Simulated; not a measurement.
# Pr2Bi2, r2SCAN +U: a self-consistent calculation at fixed positions

Program: an electronic-structure code (development build), plane waves with its own PAW datasets. The cell matches entry 9008699 of the Crystallography Open Database, at 1.029 times its volume per atom.

## Input

Lengths are in Å, energies in eV and positions fractional. Keys for the starting density, mixing and convergence are left out.

```yaml
crystal:
  lattice:
    - [0.0, 3.25487682, 3.25487682]
    - [3.25487682, 0.0, 3.25487682]
    - [6.50975364, 6.50975364, 0.0]
  atoms:
    - { symbol: Pr, position: [0.0, 0.0, 0.0], spin: 2.0 }
    - { symbol: Pr, position: [0.0, 0.0, 0.5], spin: -2.0 }
    - { symbol: Bi, position: [0.5, 0.5, 0.25] }
    - { symbol: Bi, position: [0.5, 0.5, 0.75] }
kpoints:
  mp_grid: { grid: [5, 5, 3], shift: [0.0, 0.0, 0.5] }
magnetization:
  spin_polarized: true
scf:
  occupations: { method: fermi_dirac }
hamiltonian:
  pseudopotentials: { kind: paw }
  xc: r2scan
  hubbard:
    projectors: all-electron-ortho-atomic
    sites: [{ species: Pr, l: f, u: 6.27, j: 0.74 }]
basis:
  ecutwfc: 500
```

## Result

- Free energy: -38724.2291 eV per cell, -9681.0573 eV per atom (its zero depends on the PAW datasets)
- Energy extrapolated to zero smearing: -38724.2187 eV per cell
- Valence electrons: 56
- k-points at the start of the run: 24
- Spin: collinear
- Total spin moment of the cell: about 0.0 μB

Electrons near each atom are the smooth valence density's integral over a sphere (radii in Å: Pr 1.40, Bi 1.40). The spheres may overlap, only waves up to 11 Å⁻¹ are summed, and the values aren't ionic charges. The spin moments are the program's own, from other spheres that don't overlap.

| Atom | Electrons | Spin moment, μB |
|---|---|---|
| Pr 1 | 10.30 | 2.06 |
| Pr 2 | 10.30 | -2.06 |
| Bi 3 | 13.09 | 0.00 |
| Bi 4 | 13.09 | 0.00 |

Long-wave Fourier components of the smooth valence density, as its integral over the cell times exp(-iG·r), in electrons:

| h k l | d, Å | Re | Im |
|---|---|---|---|
| 0 0 2 | 3.758 | -5.25 | 0.00 |
| 0 1 0 | 3.758 | -5.25 | 0.00 |
| 1 0 0 | 3.758 | -5.25 | 0.00 |
| 1 1 2 | 3.758 | -5.23 | 0.00 |
| 0 1 2 | 3.255 | 29.6 | 0.00 |
| 1 0 2 | 3.255 | 29.6 | 0.00 |
| 1 1 0 | 3.255 | 29.6 | 0.00 |
| 0 1 -2 | 2.301 | 18.0 | 0.00 |
| 1 0 -2 | 2.301 | 18.0 | 0.00 |
| 1 1 4 | 2.301 | 18.0 | 0.00 |
| 1 -1 0 | 2.301 | 18.0 | 0.00 |
| 1 2 2 | 2.301 | 18.0 | 0.00 |
| 2 1 2 | 2.301 | 18.0 | 0.00 |
| 0 1 4 | 1.963 | -3.59 | 0.00 |

This state isn't known to be the ground state. An open f shell has many self-consistent states, and a run often ends in a higher one.
